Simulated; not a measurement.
# BrAu, r2SCAN: a self-consistent calculation at fixed positions

Program: an electronic-structure code (development build), plane waves with its own PAW datasets. The cell is a known structure type with other elements put in, then strained and with its atoms displaced. It was generated, and needn't be a real material.

## Input

Lengths are in Å, energies in eV and positions fractional. Keys for the starting density, mixing and convergence are left out.

```yaml
crystal:
  lattice:
    - [3.657288, -0.003588, 0.007375]
    - [-0.003588, 3.640218, -0.010332]
    - [0.007375, -0.010332, 3.667574]
  atoms:
    - { symbol: Br, position: [0.468398, 0.560051, 0.468028] }
    - { symbol: Au, position: [0.039653, 0.992681, 0.965781] }
kpoints:
  mp_grid: { grid: [5, 5, 5], shift: [0.5, 0.0, 0.5] }
magnetization:
  spin_polarized: false
scf:
  occupations: { method: fermi_dirac }
  lower_state_search: "off"
hamiltonian:
  pseudopotentials: { kind: paw }
  xc: r2scan
basis:
  ecutwfc: 500
```

## Result

- Free energy: -15955.5527 eV per cell, -7977.7764 eV per atom (its zero depends on the PAW datasets)
- Energy extrapolated to zero smearing: -15955.5476 eV per cell
- Valence electrons: 26
- k-points at the start of the run: 63
- Spin: not polarised

Electrons near each atom are the smooth valence density's integral over a sphere (radii in Å: Br 1.40, Au 1.40). The spheres may overlap, only waves up to 11 Å⁻¹ are summed, and the values aren't ionic charges.

| Atom | Electrons |
|---|---|
| Br 1 | 6.01 |
| Au 2 | 17.53 |

Long-wave Fourier components of the smooth valence density, as its integral over the cell times exp(-iG·r), in electrons:

| h k l | d, Å | Re | Im |
|---|---|---|---|
| 0 0 1 | 3.667 | 9.50 | 2.13 |
| 1 0 0 | 3.657 | 9.38 | -4.12 |
| 0 1 0 | 3.640 | 9.97 | 2.05 |
| 1 0 1 | 2.595 | 12.1 | 0.44 |
| 0 1 -1 | 2.591 | 11.8 | -2.82 |
| 1 0 -1 | 2.584 | 11.1 | -4.58 |
| 1 -1 0 | 2.583 | 11.4 | -1.88 |
| 1 1 0 | 2.578 | 11.9 | -2.40 |
| 0 1 1 | 2.576 | 11.8 | 2.28 |
| 1 -1 1 | 2.118 | 7.15 | -1.35 |
| 1 1 -1 | 2.110 | 6.25 | -2.82 |
| 1 1 1 | 2.108 | 6.85 | 0.07 |
| 1 -1 -1 | 2.105 | 5.91 | -4.19 |
| 0 0 2 | 1.834 | 5.97 | 2.72 |

This state isn't known to be the ground state.
